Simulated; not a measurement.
# PYS4Zn, r2SCAN: a self-consistent calculation at fixed positions

Program: an electronic-structure code (development build), plane waves with its own PAW datasets. The cell is a known structure type with other elements put in, at an estimated volume. It was generated, and needn't be a real material.

## Input

Lengths are in Å, energies in eV and positions fractional. Keys for the starting density, mixing and convergence are left out.

```yaml
crystal:
  lattice:
    - [0.0, 5.982835, 0.0]
    - [5.982835, 0.0, 0.0]
    - [2.991418, 2.991418, -4.647176]
  atoms:
    - { symbol: P, position: [0.75, 0.25, 0.5] }
    - { symbol: "Y", position: [0.5, 0.5, 0.0] }
    - { symbol: S, position: [0.412, 0.9223, 0.7304] }
    - { symbol: S, position: [0.0777, 0.1424, 0.2696] }
    - { symbol: S, position: [0.8576, 0.3473, 0.7304] }
    - { symbol: S, position: [0.6527, 0.588, 0.2696] }
    - { symbol: Zn, position: [0.0, 0.0, 0.0] }
kpoints:
  mp_grid: { grid: [4, 4, 4], shift: [0.0, 0.0, 0.5] }
magnetization:
  spin_polarized: false
scf:
  occupations: { method: fermi_dirac, width: 0.0478 }
  lower_state_search: "off"
hamiltonian:
  pseudopotentials: { kind: paw }
  xc: r2scan
basis:
  ecutwfc: 500
```

## Result

- Free energy: -11572.3776 eV per cell, -1653.1968 eV per atom (its zero depends on the PAW datasets)
- Energy extrapolated to zero smearing: -11572.3715 eV per cell
- Valence electrons: 52
- k-points at the start of the run: 12
- Spin: not polarised

Electrons near each atom are the smooth valence density's integral over a sphere (radii in Å: P 1.39, Y 1.40, S 1.32, Zn 1.40). The spheres may overlap, only waves up to 11 Å⁻¹ are summed, and the values aren't ionic charges.

| Atom | Electrons |
|---|---|
| P 1 | 5.16 |
| Y 2 | 9.10 |
| S 3 | 5.53 |
| S 4 | 5.53 |
| S 5 | 5.53 |
| S 6 | 5.53 |
| Zn 7 | 11.13 |

Long-wave Fourier components of the smooth valence density, as its integral over the cell times exp(-iG·r), in electrons:

| h k l | d, Å | Re | Im |
|---|---|---|---|
| 0 1 0 | 5.031 | 2.63 | -5.97 |
| 1 0 0 | 5.031 | 2.63 | 5.97 |
| 0 1 1 | 5.031 | 2.63 | 5.97 |
| 1 0 1 | 5.031 | 2.63 | -5.97 |
| 0 0 1 | 4.647 | 12.5 | 0.00 |
| 1 1 1 | 4.231 | 13.3 | 0.00 |
| 1 -1 0 | 4.231 | 13.3 | 0.00 |
| 1 1 0 | 3.128 | 15.9 | -10.9 |
| 1 1 2 | 3.128 | 15.9 | 10.9 |
| 1 -1 1 | 3.128 | 15.9 | -10.9 |
| 1 -1 -1 | 3.128 | 15.9 | 10.9 |
| 0 2 1 | 2.991 | 5.65 | 0.00 |
| 2 0 1 | 2.991 | 5.65 | 0.00 |
| 0 1 -1 | 2.751 | 2.92 | 0.20 |

This state isn't known to be the ground state.
